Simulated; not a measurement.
# Tl4O2, r2SCAN: a self-consistent calculation at fixed positions

Program: an electronic-structure code (development build), plane waves with its own PAW datasets. The cell matches entry 1528007 of the Crystallography Open Database, at 1.029 times its volume per atom.

## Input

Lengths are in Å, energies in eV and positions fractional. Keys for the starting density, mixing and convergence are left out.

```yaml
crystal:
  lattice:
    - [1.775078, 3.07452, 0.0]
    - [-1.775078, 3.07452, 0.0]
    - [0.0, -2.04968, 12.73586]
  atoms:
    - { symbol: Tl, position: [0.29, 0.29, 0.87] }
    - { symbol: Tl, position: [0.71, 0.71, 0.13] }
    - { symbol: Tl, position: [0.123, 0.123, 0.369] }
    - { symbol: Tl, position: [0.877, 0.877, 0.631] }
    - { symbol: O, position: [0.417, 0.417, 0.251] }
    - { symbol: O, position: [0.583, 0.583, 0.749] }
kpoints:
  mp_grid: { grid: [6, 6, 2], shift: [0.5, 0.5, 0.0] }
magnetization:
  spin_polarized: false
scf:
  occupations: { method: fermi_dirac, width: 0.0116 }
  lower_state_search: "off"
hamiltonian:
  pseudopotentials: { kind: paw }
  xc: r2scan
basis:
  ecutwfc: 500
```

## Result

- Free energy: -46970.2678 eV per cell, -7828.3780 eV per atom (its zero depends on the PAW datasets)
- Energy extrapolated to zero smearing: -46970.2678 eV per cell
- Valence electrons: 64
- k-points at the start of the run: 24
- Spin: not polarised

Electrons near each atom are the smooth valence density's integral over a sphere (radii in Å: Tl 1.40, O 0.95). The spheres may overlap, only waves up to 11 Å⁻¹ are summed, and the values aren't ionic charges.

| Atom | Electrons |
|---|---|
| Tl 1 | 11.19 |
| Tl 2 | 11.19 |
| Tl 3 | 11.20 |
| Tl 4 | 11.20 |
| O 5 | 5.55 |
| O 6 | 5.55 |

Long-wave Fourier components of the smooth valence density, as its integral over the cell times exp(-iG·r), in electrons:

| h k l | d, Å | Re | Im |
|---|---|---|---|
| 0 0 1 | 12.736 | 0.03 | 0.00 |
| 0 0 2 | 6.368 | -14.4 | 0.00 |
| 0 0 3 | 4.245 | 0.42 | 0.00 |
| 0 0 4 | 3.184 | -19.7 | 0.00 |
| 1 0 0 | 3.065 | -1.39 | 0.00 |
| 0 1 0 | 3.065 | -1.39 | 0.00 |
| 1 1 -1 | 3.065 | -1.39 | 0.00 |
| 1 0 -1 | 3.035 | -7.40 | 0.00 |
| 0 1 -1 | 3.035 | -7.40 | 0.00 |
| 1 1 0 | 3.035 | -7.40 | 0.00 |
| 1 0 1 | 2.927 | -10.8 | 0.00 |
| 0 1 1 | 2.927 | -10.8 | 0.00 |
| 1 1 -2 | 2.927 | -10.8 | 0.00 |
| 0 1 -2 | 2.852 | -14.8 | 0.00 |

This state isn't known to be the ground state.
